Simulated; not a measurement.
# Y4Ga4Pt4, PBE: a self-consistent calculation at fixed positions

Program: an electronic-structure code (development build), plane waves with its own PAW datasets. The cell is disordered. It was generated, and needn't be a real material.

## Input

Lengths are in Å, energies in eV and positions fractional. Keys for the starting density, mixing and convergence are left out.

```yaml
crystal:
  lattice:
    - [6.083233, -0.384014, 0.388847]
    - [0.307692, 6.144757, -1.642175]
    - [0.212596, 0.854636, 7.00498]
  atoms:
    - { symbol: "Y", position: [0.028319, 0.133574, 0.875321] }
    - { symbol: "Y", position: [0.575845, 0.979181, 0.120338] }
    - { symbol: "Y", position: [0.937258, 0.673505, 0.374869] }
    - { symbol: "Y", position: [0.206537, 0.641697, 0.845117] }
    - { symbol: Ga, position: [0.270394, 0.402213, 0.155623] }
    - { symbol: Ga, position: [0.120599, 0.064995, 0.259012] }
    - { symbol: Ga, position: [0.675416, 0.478903, 0.072547] }
    - { symbol: Ga, position: [0.542949, 0.913137, 0.520086] }
    - { symbol: Pt, position: [0.809741, 0.24801, 0.487111] }
    - { symbol: Pt, position: [0.531755, 0.223808, 0.795366] }
    - { symbol: Pt, position: [0.693864, 0.635851, 0.754166] }
    - { symbol: Pt, position: [0.380196, 0.297544, 0.471724] }
kpoints:
  mp_grid: { grid: [3, 3, 3], shift: [0.0, 0.0, 0.5] }
magnetization:
  spin_polarized: false
scf:
  occupations: { method: fermi_dirac }
  lower_state_search: "off"
hamiltonian:
  pseudopotentials: { kind: paw }
  xc: pbe
basis:
  ecutwfc: 420
```

## Result

- Free energy: -80624.7270 eV per cell, -6718.7272 eV per atom (its zero depends on the PAW datasets)
- Energy extrapolated to zero smearing: -80624.5724 eV per cell
- Valence electrons: 168
- k-points at the start of the run: 14
- Spin: not polarised

Electrons near each atom are the smooth valence density's integral over a sphere (radii in Å: Y 1.40, Ga 1.40, Pt 1.40). The spheres may overlap, only waves up to 11 Å⁻¹ are summed, and the values aren't ionic charges.

| Atom | Electrons |
|---|---|
| Y 1 | 8.83 |
| Y 2 | 8.85 |
| Y 3 | 8.85 |
| Y 4 | 8.79 |
| Ga 5 | 12.28 |
| Ga 6 | 12.25 |
| Ga 7 | 12.12 |
| Ga 8 | 12.03 |
| Pt 9 | 16.95 |
| Pt 10 | 17.07 |
| Pt 11 | 16.90 |
| Pt 12 | 16.96 |

Long-wave Fourier components of the smooth valence density, as its integral over the cell times exp(-iG·r), in electrons:

| h k l | d, Å | Re | Im |
|---|---|---|---|
| 0 0 1 | 6.969 | -10.4 | 3.26 |
| 0 1 0 | 6.306 | -7.73 | -32.5 |
| 1 0 0 | 6.084 | -24.9 | 13.2 |
| 0 1 -1 | 5.028 | -3.98 | 16.1 |
| 1 0 1 | 4.783 | -15.9 | -23.6 |
| 1 -1 0 | 4.417 | 13.4 | -13.6 |
| 1 0 -1 | 4.407 | 20.2 | 9.39 |
| 0 1 1 | 4.389 | -18.3 | 3.07 |
| 1 1 0 | 4.341 | -8.94 | 4.02 |
| 1 -1 1 | 4.023 | 16.1 | -9.91 |
| 1 1 -1 | 3.743 | 9.59 | -8.50 |
| 1 1 1 | 3.629 | 8.15 | -1.44 |
| 1 -1 -1 | 3.494 | 3.77 | 5.58 |
| 0 0 2 | 3.485 | 1.22 | 7.23 |

This state isn't known to be the ground state.
